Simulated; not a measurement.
# Hg4Br4Co4S4, PBE: a self-consistent calculation at fixed positions

Program: an electronic-structure code (development build), plane waves with its own PAW datasets. The cell is a known structure type with other elements put in, then strained and with its atoms displaced. It was generated, and needn't be a real material.

## Input

Lengths are in Å, energies in eV and positions fractional. Keys for the starting density, mixing and convergence are left out.

```yaml
crystal:
  lattice:
    - [9.343465, 0.016041, 0.011027]
    - [0.00775, 4.57598, -0.010616]
    - [0.010774, -0.021469, 9.378445]
  atoms:
    - { symbol: Hg, position: [0.243483, 0.477376, 0.75114] }
    - { symbol: Hg, position: [0.746136, 0.518623, 0.224041] }
    - { symbol: Br, position: [0.253895, 0.01519, 0.000569] }
    - { symbol: Br, position: [0.784803, 0.978828, 0.968411] }
    - { symbol: Br, position: [0.271455, 0.992635, 0.495831] }
    - { symbol: Br, position: [0.755976, 0.026493, 0.515549] }
    - { symbol: Co, position: [0.071963, 0.023985, 0.21222] }
    - { symbol: Co, position: [0.463762, 0.029336, 0.197636] }
    - { symbol: Co, position: [0.585374, 0.972775, 0.784502] }
    - { symbol: Co, position: [0.903393, 0.056451, 0.802486] }
    - { symbol: S, position: [0.967212, 0.501416, 0.742527] }
    - { symbol: S, position: [0.512182, 0.501782, 0.773853] }
    - { symbol: S, position: [0.524748, 0.515229, 0.273645] }
    - { symbol: S, position: [0.032616, 0.47698, 0.223287] }
    - { symbol: Hg, position: [0.016166, 0.465272, 0.482944] }
    - { symbol: Hg, position: [0.491415, 0.432722, 0.499823] }
kpoints:
  mp_grid: { grid: [2, 4, 2], shift: [0.0, 0.5, 0.0] }
magnetization:
  spin_polarized: false
scf:
  occupations: { method: fermi_dirac }
  lower_state_search: "off"
hamiltonian:
  pseudopotentials: { kind: paw }
  xc: pbe
basis:
  ecutwfc: 420
```

## Result

- Free energy: -90493.3665 eV per cell, -5655.8354 eV per atom (its zero depends on the PAW datasets)
- Energy extrapolated to zero smearing: -90492.8725 eV per cell
- Valence electrons: 200
- k-points at the start of the run: 8
- Spin: not polarised

Electrons near each atom are the smooth valence density's integral over a sphere (radii in Å: Hg 1.40, Br 1.40, Co 1.39, S 1.32). The spheres may overlap, only waves up to 11 Å⁻¹ are summed, and the values aren't ionic charges.

| Atom | Electrons |
|---|---|
| Hg 1 | 18.50 |
| Hg 2 | 18.73 |
| Br 3 | 6.01 |
| Br 4 | 6.56 |
| Br 5 | 6.00 |
| Br 6 | 6.01 |
| Co 7 | 16.35 |
| Co 8 | 16.06 |
| Co 9 | 16.21 |
| Co 10 | 16.95 |
| S 11 | 5.31 |
| S 12 | 5.29 |
| S 13 | 5.85 |
| S 14 | 5.40 |
| Hg 15 | 18.57 |
| Hg 16 | 18.70 |

Long-wave Fourier components of the smooth valence density, as its integral over the cell times exp(-iG·r), in electrons:

| h k l | d, Å | Re | Im |
|---|---|---|---|
| 0 0 1 | 9.378 | -15.9 | 0.11 |
| 1 0 0 | 9.343 | -1.12 | 5.07 |
| 1 0 1 | 6.627 | 7.25 | 6.10 |
| 1 0 -1 | 6.611 | -3.26 | 7.41 |
| 0 0 2 | 4.689 | -46.7 | -0.11 |
| 2 0 0 | 4.672 | 31.4 | -5.85 |
| 0 1 0 | 4.576 | -2.48 | -18.5 |
| 1 0 2 | 4.195 | -7.42 | -3.50 |
| 1 0 -2 | 4.187 | 9.69 | -12.4 |
| 2 0 1 | 4.186 | -31.9 | -9.49 |
| 2 0 -1 | 4.178 | -13.4 | 14.8 |
| 0 1 -1 | 4.120 | 39.8 | 6.02 |
| 1 1 0 | 4.115 | -7.49 | 3.06 |
| 0 1 1 | 4.105 | 41.6 | 9.66 |

This state isn't known to be the ground state.
